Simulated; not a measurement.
# In3Rh3La3, a composed functional: a self-consistent calculation at fixed positions

Program: an electronic-structure code (development build), plane waves with its own PAW datasets. The cell is a known structure type with other elements put in, at an estimated volume. It was generated, and needn't be a real material.

## Input

Lengths are in Å, energies in eV and positions fractional. Keys for the starting density, mixing and convergence are left out.

```yaml
crystal:
  lattice:
    - [7.60324, 0.0, 0.0]
    - [-3.80162, 6.584599, 0.0]
    - [0.0, 0.0, 3.950224]
  atoms:
    - { symbol: In, position: [0.245, 0.0, 0.0] }
    - { symbol: In, position: [0.755, 0.755, 0.0] }
    - { symbol: In, position: [0.0, 0.245, 0.0] }
    - { symbol: Rh, position: [0.0, 0.0, 0.5] }
    - { symbol: Rh, position: [0.3333, 0.6667, 0.0] }
    - { symbol: Rh, position: [0.6667, 0.3333, 0.0] }
    - { symbol: La, position: [0.585, 0.0, 0.5] }
    - { symbol: La, position: [0.415, 0.415, 0.5] }
    - { symbol: La, position: [0.0, 0.585, 0.5] }
kpoints:
  mp_grid: { grid: [2, 2, 3], shift: [0, 0, 0] }
magnetization:
  spin_polarized: false
scf:
  occupations: { method: fermi_dirac }
hamiltonian:
  pseudopotentials: { kind: paw }
  xc:
    exchange: pbe
    correlation: pbe
    exx: { coeff: 0.143, omega: 0.186 }
basis:
  ecutwfc: 420
```

## Result

The hybrid ran on the mesh above. Its free energy and density were then corrected to a 3×3×5 mesh, by adding the change that a PBE run showed between the two meshes.

- Free energy: -54776.7500 eV per cell, -6086.3056 eV per atom (its zero depends on the PAW datasets)
- Valence electrons: 123
- k-points at the start of the run: 6
- Spin: not polarised

Electrons near each atom are the smooth valence density's integral over a sphere (radii in Å: In 1.40, Rh 1.40, La 1.40). The spheres may overlap, only waves up to 11 Å⁻¹ are summed, and the values aren't ionic charges.

| Atom | Electrons |
|---|---|
| In 1 | 11.64 |
| In 2 | 11.64 |
| In 3 | 11.64 |
| Rh 4 | 16.43 |
| Rh 5 | 16.35 |
| Rh 6 | 16.35 |
| La 7 | 8.29 |
| La 8 | 8.28 |
| La 9 | 8.29 |

Long-wave Fourier components of the smooth valence density, as its integral over the cell times exp(-iG·r), in electrons:

| h k l | d, Å | Re | Im |
|---|---|---|---|
| 1 0 0 | 6.585 | 5.89 | 0.00 |
| 0 1 0 | 6.585 | 5.89 | 0.00 |
| 1 -1 0 | 6.585 | 5.86 | 0.00 |
| 0 0 1 | 3.950 | 23.2 | 0.00 |
| 1 1 0 | 3.802 | 22.7 | -6.90 |
| 2 -1 0 | 3.802 | 22.7 | 6.90 |
| 1 -2 0 | 3.802 | 22.7 | -6.90 |
| 0 1 1 | 3.387 | -11.4 | 0.00 |
| 0 1 -1 | 3.387 | -11.4 | 0.00 |
| 1 0 1 | 3.387 | -11.4 | 0.00 |
| 1 0 -1 | 3.387 | -11.4 | 0.00 |
| 1 -1 1 | 3.387 | -11.4 | 0.00 |
| 1 -1 -1 | 3.387 | -11.4 | 0.00 |
| 2 0 0 | 3.292 | 0.95 | 0.00 |

This state isn't known to be the ground state.
